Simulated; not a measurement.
# Ru4Li2N12Ag5H, r2SCAN: a self-consistent calculation at fixed positions

Program: an electronic-structure code (development build), plane waves with its own PAW datasets. The cell is a crystal's, with a point defect. It was generated, and needn't be a real material.

## Input

Lengths are in Å, energies in eV and positions fractional. Keys for the starting density, mixing and convergence are left out.

```yaml
crystal:
  lattice:
    - [8.02169, 4.439991, -0.097206]
    - [2.706667, -4.49685, 0.049725]
    - [1.8432, 0.076041, -6.429965]
  atoms:
    - { symbol: Ru, position: [0.163032, 0.497884, 0.000987] }
    - { symbol: Ru, position: [0.666171, 0.994508, 0.00294] }
    - { symbol: Ru, position: [0.333088, 0.006185, 0.996363] }
    - { symbol: Ru, position: [0.836663, 0.504035, 0.999737] }
    - { symbol: Li, position: [0.001396, 0.995226, 0.996126] }
    - { symbol: Li, position: [0.497598, 0.496815, 0.999813] }
    - { symbol: "N", position: [0.195578, 0.198885, 0.84804] }
    - { symbol: "N", position: [0.691809, 0.692817, 0.847169] }
    - { symbol: "N", position: [0.305567, 0.31252, 0.152186] }
    - { symbol: "N", position: [0.808175, 0.806376, 0.149042] }
    - { symbol: "N", position: [0.357984, 0.716451, 0.833839] }
    - { symbol: "N", position: [0.858062, 0.220618, 0.834176] }
    - { symbol: "N", position: [0.460936, 0.828841, 0.16533] }
    - { symbol: "N", position: [0.966334, 0.305532, 0.161091] }
    - { symbol: "N", position: [0.14301, 0.787133, 0.163545] }
    - { symbol: "N", position: [0.639693, 0.270148, 0.164816] }
    - { symbol: "N", position: [0.04117, 0.678005, 0.84518] }
    - { symbol: "N", position: [0.536846, 0.18018, 0.843784] }
    - { symbol: Ag, position: [0.407091, 0.762137, 0.493853] }
    - { symbol: Ag, position: [0.912632, 0.258511, 0.505461] }
    - { symbol: Ag, position: [0.085863, 0.734978, 0.506595] }
    - { symbol: Ag, position: [0.587822, 0.237038, 0.49893] }
    - { symbol: Ag, position: [0.250403, 0.253273, 0.497801] }
    - { symbol: H, position: [0.749364, 0.750923, 0.498039] }
kpoints:
  mp_grid: { grid: [2, 4, 3], shift: [0.0, 0.5, 0.0] }
magnetization:
  spin_polarized: false
scf:
  occupations: { method: fermi_dirac }
  lower_state_search: "off"
hamiltonian:
  pseudopotentials: { kind: paw }
  xc: r2scan
total_charge: 2
basis:
  ecutwfc: 500
```

## Result

- Free energy: -66623.6263 eV per cell, -2775.9844 eV per atom (its zero depends on the PAW datasets)
- Energy extrapolated to zero smearing: -66623.3822 eV per cell
- Valence electrons: 224
- k-points at the start of the run: 12
- Spin: not polarised

Electrons near each atom are the smooth valence density's integral over a sphere (radii in Å: Ru 1.40, Li 1.40, N 1.02, Ag 1.40, H 0.66). The spheres may overlap, only waves up to 11 Å⁻¹ are summed, and the values aren't ionic charges.

| Atom | Electrons |
|---|---|
| Ru 1 | 15.87 |
| Ru 2 | 15.83 |
| Ru 3 | 15.73 |
| Ru 4 | 15.66 |
| Li 5 | 3.61 |
| Li 6 | 3.53 |
| N 7 | 4.79 |
| N 8 | 4.63 |
| N 9 | 4.75 |
| N 10 | 4.68 |
| N 11 | 4.70 |
| N 12 | 4.73 |
| N 13 | 4.74 |
| N 14 | 4.70 |
| N 15 | 4.71 |
| N 16 | 4.74 |
| N 17 | 4.81 |
| N 18 | 4.73 |
| Ag 19 | 17.98 |
| Ag 20 | 17.93 |
| Ag 21 | 17.93 |
| Ag 22 | 17.89 |
| Ag 23 | 17.90 |
| H 24 | 0.39 |

Long-wave Fourier components of the smooth valence density, as its integral over the cell times exp(-iG·r), in electrons:

| h k l | d, Å | Re | Im |
|---|---|---|---|
| 1 0 0 | 8.861 | 0.83 | -17.9 |
| 0 0 1 | 6.420 | 4.45 | 0.20 |
| 1 0 1 | 5.970 | 0.06 | 17.7 |
| 0 1 0 | 5.209 | 0.38 | -15.8 |
| 1 0 -1 | 4.665 | 0.45 | 13.5 |
| 1 1 0 | 4.500 | -10.5 | 1.56 |
| 1 -1 0 | 4.481 | -44.1 | 0.59 |
| 2 0 0 | 4.431 | -9.02 | 0.37 |
| 0 1 1 | 4.301 | 0.42 | 13.5 |
| 2 0 1 | 4.177 | -28.9 | -0.81 |
| 1 1 1 | 4.165 | -32.5 | 0.21 |
| 0 1 -1 | 3.830 | 0.32 | 14.7 |
| 1 -1 1 | 3.722 | 1.20 | -0.94 |
| 1 -1 -1 | 3.629 | -0.61 | -0.16 |

This state isn't known to be the ground state.
